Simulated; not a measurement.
# Sn2S2Ni3, a composed functional: a self-consistent calculation at fixed positions

Program: an electronic-structure code (development build), plane waves with its own PAW datasets. The cell is disordered. It was generated, and needn't be a real material.

## Input

Lengths are in Å, energies in eV and positions fractional. Keys for the starting density, mixing and convergence are left out.

```yaml
crystal:
  lattice:
    - [4.098172, 0.183437, -0.465693]
    - [0.346617, 5.16816, 0.692076]
    - [0.847891, -0.450112, 5.308073]
  atoms:
    - { symbol: Sn, position: [0.034469, 0.602779, 0.477284] }
    - { symbol: S, position: [0.505326, 0.161419, 0.950893] }
    - { symbol: S, position: [0.512077, 0.806903, 0.251446] }
    - { symbol: Ni, position: [0.132868, 0.554002, 0.998348] }
    - { symbol: Ni, position: [0.516217, 0.777333, 0.713739] }
    - { symbol: Ni, position: [0.480908, 0.220342, 0.50011] }
    - { symbol: Sn, position: [0.997825, 0.108868, 0.219637] }
kpoints:
  mp_grid: { grid: [5, 4, 4], shift: [0.0, 0.5, 0.0] }
magnetization:
  spin_polarized: false
scf:
  occupations: { method: fermi_dirac }
  lower_state_search: "off"
hamiltonian:
  pseudopotentials: { kind: paw }
  xc: { exchange: r2scan, correlation: pbe }
basis:
  ecutwfc: 500
```

## Result

- Free energy: -31418.0421 eV per cell, -4488.2917 eV per atom (its zero depends on the PAW datasets)
- Energy extrapolated to zero smearing: -31417.9670 eV per cell
- Valence electrons: 94
- k-points at the start of the run: 40
- Spin: not polarised

Electrons near each atom are the smooth valence density's integral over a sphere (radii in Å: Sn 1.40, S 1.32, Ni 1.38). The spheres may overlap, only waves up to 11 Å⁻¹ are summed, and the values aren't ionic charges.

| Atom | Electrons |
|---|---|
| Sn 1 | 12.44 |
| S 2 | 5.51 |
| S 3 | 5.59 |
| Ni 4 | 17.50 |
| Ni 5 | 17.59 |
| Ni 6 | 17.59 |
| Sn 7 | 12.51 |

Long-wave Fourier components of the smooth valence density, as its integral over the cell times exp(-iG·r), in electrons:

| h k l | d, Å | Re | Im |
|---|---|---|---|
| 0 0 1 | 5.381 | -8.56 | 0.11 |
| 0 1 0 | 5.194 | -5.89 | 5.49 |
| 1 0 0 | 4.107 | -7.81 | -13.3 |
| 0 1 1 | 3.844 | -22.1 | 1.96 |
| 0 1 -1 | 3.639 | 8.45 | 11.0 |
| 1 1 0 | 3.378 | -15.4 | 14.3 |
| 1 0 1 | 3.323 | 16.0 | -28.7 |
| 1 0 -1 | 3.210 | 18.4 | 14.0 |
| 1 -1 0 | 3.086 | -17.5 | 8.82 |
| 1 1 1 | 2.949 | 10.4 | -10.6 |
| 1 1 -1 | 2.780 | -1.06 | 5.73 |
| 0 0 2 | 2.691 | 14.0 | -4.92 |
| 1 -1 -1 | 2.683 | 2.03 | 23.6 |
| 1 -1 1 | 2.671 | -9.54 | 12.9 |

This state isn't known to be the ground state.
